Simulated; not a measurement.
# YbIn5Co, a composed functional: a self-consistent calculation at fixed positions

Program: an electronic-structure code (development build), plane waves with its own PAW datasets. The cell matches entry 1536992 of the Crystallography Open Database, at 0.990 times its volume per atom.

## Input

Lengths are in Å, energies in eV and positions fractional. Keys for the starting density, mixing and convergence are left out.

```yaml
crystal:
  lattice:
    - [4.543053, 0.0, 0.0]
    - [0.0, 4.543053, 0.0]
    - [0.0, 0.0, 7.407]
  atoms:
    - { symbol: Yb, position: [0.0, 0.0, 0.0] }
    - { symbol: In, position: [0.5, 0.5, 0.0] }
    - { symbol: In, position: [0.5, 0.0, 0.30469] }
    - { symbol: In, position: [0.0, 0.5, 0.30469] }
    - { symbol: In, position: [0.5, 0.0, 0.69531] }
    - { symbol: In, position: [0.0, 0.5, 0.69531] }
    - { symbol: Co, position: [0.0, 0.0, 0.5] }
kpoints:
  mp_grid: { grid: [4, 4, 3], shift: [0.0, 0.0, 0.5] }
magnetization:
  spin_polarized: false
scf:
  occupations: { method: fermi_dirac }
  lower_state_search: "off"
hamiltonian:
  pseudopotentials: { kind: paw }
  xc:
    exchange: { pbe: { weight: 1.0, kappa: 0.909, mu: 0.2345 } }
    correlation: pbe
basis:
  ecutwfc: 420
```

## Result

- Free energy: -47013.3793 eV per cell, -6716.1970 eV per atom (its zero depends on the PAW datasets)
- Energy extrapolated to zero smearing: -47013.3030 eV per cell
- Valence electrons: 106
- k-points at the start of the run: 12
- Spin: not polarised

Electrons near each atom are the smooth valence density's integral over a sphere (radii in Å: Yb 1.40, In 1.40, Co 1.39). The spheres may overlap, only waves up to 11 Å⁻¹ are summed, and the values aren't ionic charges.

| Atom | Electrons |
|---|---|
| Yb 1 | 22.11 |
| In 2 | 11.50 |
| In 3 | 11.55 |
| In 4 | 11.55 |
| In 5 | 11.55 |
| In 6 | 11.55 |
| Co 7 | 16.65 |

Long-wave Fourier components of the smooth valence density, as its integral over the cell times exp(-iG·r), in electrons:

| h k l | d, Å | Re | Im |
|---|---|---|---|
| 0 0 1 | 7.407 | 2.04 | 0.00 |
| 0 1 0 | 4.543 | 24.7 | 0.00 |
| 1 0 0 | 4.543 | 24.7 | 0.00 |
| 0 1 1 | 3.873 | -4.63 | 0.00 |
| 0 1 -1 | 3.873 | -4.63 | 0.00 |
| 1 0 1 | 3.873 | -4.63 | 0.00 |
| 1 0 -1 | 3.873 | -4.63 | 0.00 |
| 0 0 2 | 3.704 | 13.7 | 0.00 |
| 1 1 0 | 3.212 | 6.07 | 0.00 |
| 1 -1 0 | 3.212 | 6.07 | 0.00 |
| 1 1 1 | 2.947 | 21.1 | 0.00 |
| 1 1 -1 | 2.947 | 21.1 | 0.00 |
| 1 -1 1 | 2.947 | 21.1 | 0.00 |
| 1 -1 -1 | 2.947 | 21.1 | 0.00 |

This state isn't known to be the ground state.
